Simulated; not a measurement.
# HoClO4Bi2, r2SCAN: a self-consistent calculation at fixed positions

Program: an electronic-structure code (development build), plane waves with its own PAW datasets. The cell is disordered. It was generated, and needn't be a real material.

## Input

Lengths are in Å, energies in eV and positions fractional. Keys for the starting density, mixing and convergence are left out.

```yaml
crystal:
  lattice:
    - [5.371285, 1.544201, -0.092991]
    - [0.937427, 5.074218, 0.68832]
    - [-0.496082, -0.632478, 5.314632]
  atoms:
    - { symbol: Ho, position: [0.743327, 0.120015, 0.602546] }
    - { symbol: Cl, position: [0.297269, 0.878799, 0.459746] }
    - { symbol: O, position: [0.134231, 0.897845, 0.066258] }
    - { symbol: O, position: [0.2741, 0.061511, 0.838647] }
    - { symbol: O, position: [0.374065, 0.659084, 0.824113] }
    - { symbol: O, position: [0.486711, 0.957181, 0.166249] }
    - { symbol: Bi, position: [0.841769, 0.572406, 0.976645] }
    - { symbol: Bi, position: [0.09966, 0.454122, 0.507678] }
kpoints:
  mp_grid: { grid: [4, 4, 4], shift: [0.5, 0.0, 0.5] }
magnetization:
  spin_polarized: false
scf:
  occupations: { method: fermi_dirac, width: 0.076 }
  lower_state_search: standard
hamiltonian:
  pseudopotentials: { kind: paw }
  xc: r2scan
basis:
  ecutwfc: 500
```

## Result

- Free energy: -39492.9053 eV per cell, -4936.6132 eV per atom (its zero depends on the PAW datasets)
- Energy extrapolated to zero smearing: -39492.7264 eV per cell
- Valence electrons: 82
- k-points at the start of the run: 32
- Spin: not polarised

Electrons near each atom are the smooth valence density's integral over a sphere (radii in Å: Ho 1.40, Cl 1.28, O 0.95, Bi 1.40). The spheres may overlap, only waves up to 11 Å⁻¹ are summed, and the values aren't ionic charges.

| Atom | Electrons |
|---|---|
| Ho 1 | 18.80 |
| Cl 2 | 6.23 |
| O 3 | 5.37 |
| O 4 | 5.41 |
| O 5 | 5.44 |
| O 6 | 5.42 |
| Bi 7 | 12.73 |
| Bi 8 | 12.91 |

Long-wave Fourier components of the smooth valence density, as the integral over the cell of the density times exp(-iG·r), in electrons:

| h k l | d, Å | Re | Im |
|---|---|---|---|
| 0 0 1 | 5.312 | -6.44 | 14.0 |
| 1 0 0 | 4.960 | 6.83 | 1.33 |
| 0 1 0 | 4.664 | 6.79 | 0.78 |
| 1 1 0 | 4.554 | -3.87 | -2.22 |
| 1 0 -1 | 3.938 | 3.63 | -2.41 |
| 0 1 1 | 3.628 | 2.69 | 16.2 |
| 1 1 -1 | 3.592 | -1.16 | -25.6 |
| 0 1 -1 | 3.393 | -10.2 | 15.7 |
| 1 0 1 | 3.377 | -7.55 | -2.55 |
| 1 1 1 | 3.337 | -9.95 | -9.01 |
| 1 -1 0 | 2.828 | -20.9 | 2.80 |
| 2 1 0 | 2.755 | -17.9 | 4.45 |
| 0 0 2 | 2.656 | 15.8 | -9.16 |
| 1 -1 -1 | 2.641 | 17.1 | -19.4 |

This state isn't known to be the ground state. Spin polarisation was switched off, and a magnetic state may lie much lower.
